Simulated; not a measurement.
# Au2Br6Cs2, PBE: a self-consistent calculation at fixed positions

Program: an electronic-structure code (development build), plane waves with its own PAW datasets. The cell is strained, with displaced atoms. It was generated, and needn't be a real material.

## Input

Lengths are in Å, energies in eV and positions fractional. Keys for the starting density, mixing and convergence are left out.

```yaml
crystal:
  lattice:
    - [-0.028914, 7.691498, -0.079094]
    - [8.314406, -0.028914, 0.035068]
    - [4.117192, 3.888925, -5.701612]
  atoms:
    - { symbol: Au, position: [0.995645, 0.005681, 0.998027] }
    - { symbol: Au, position: [0.50269, 0.502442, 0.996129] }
    - { symbol: Br, position: [0.210515, 0.204781, 0.035301] }
    - { symbol: Br, position: [0.226222, 0.747961, 0.024336] }
    - { symbol: Br, position: [0.770145, 0.78218, 0.005956] }
    - { symbol: Br, position: [0.791386, 0.230488, 0.955409] }
    - { symbol: Br, position: [0.726165, 0.694854, 0.583942] }
    - { symbol: Br, position: [0.307882, 0.305387, 0.413524] }
    - { symbol: Cs, position: [0.759896, 0.268874, 0.513738] }
    - { symbol: Cs, position: [0.254633, 0.773561, 0.488496] }
kpoints:
  mp_grid: { grid: [3, 3, 3], shift: [0.5, 0.0, 0.0] }
magnetization:
  spin_polarized: false
scf:
  occupations: { method: fermi_dirac }
  lower_state_search: "off"
hamiltonian:
  pseudopotentials: { kind: paw }
  xc: pbe
basis:
  ecutwfc: 420
```

## Result

- Free energy: -54347.9610 eV per cell, -5434.7961 eV per atom (its zero depends on the PAW datasets)
- Energy extrapolated to zero smearing: -54347.9513 eV per cell
- Valence electrons: 98
- k-points at the start of the run: 14
- Spin: not polarised

Electrons near each atom are the smooth valence density's integral over a sphere (radii in Å: Au 1.40, Br 1.40, Cs 1.40). The spheres may overlap, only waves up to 11 Å⁻¹ are summed, and the values aren't ionic charges.

| Atom | Electrons |
|---|---|
| Au 1 | 17.77 |
| Au 2 | 17.89 |
| Br 3 | 6.04 |
| Br 4 | 5.98 |
| Br 5 | 6.06 |
| Br 6 | 6.08 |
| Br 7 | 6.19 |
| Br 8 | 6.16 |
| Cs 9 | 6.68 |
| Cs 10 | 6.67 |

Long-wave Fourier components of the smooth valence density, as its integral over the cell times exp(-iG·r), in electrons:

| h k l | d, Å | Re | Im |
|---|---|---|---|
| 0 1 0 | 6.736 | -0.40 | -0.20 |
| 0 1 1 | 6.681 | 3.53 | -0.40 |
| 1 0 1 | 6.429 | -3.61 | 0.82 |
| 1 0 0 | 6.308 | 1.74 | 1.03 |
| 0 0 1 | 5.679 | 32.1 | -0.13 |
| 1 -1 0 | 5.665 | 31.4 | 0.25 |
| 1 1 1 | 5.626 | 31.7 | 2.28 |
| 0 2 1 | 4.157 | 30.6 | -4.79 |
| 1 -1 1 | 4.053 | 30.7 | 2.44 |
| 1 1 2 | 4.015 | 29.7 | 1.84 |
| 1 1 0 | 3.978 | 31.1 | -2.15 |
| 1 -1 -1 | 3.970 | 30.7 | 4.73 |
| 2 0 1 | 3.845 | 28.6 | -1.29 |
| 1 -2 0 | 3.508 | -3.64 | 1.77 |

This state isn't known to be the ground state.
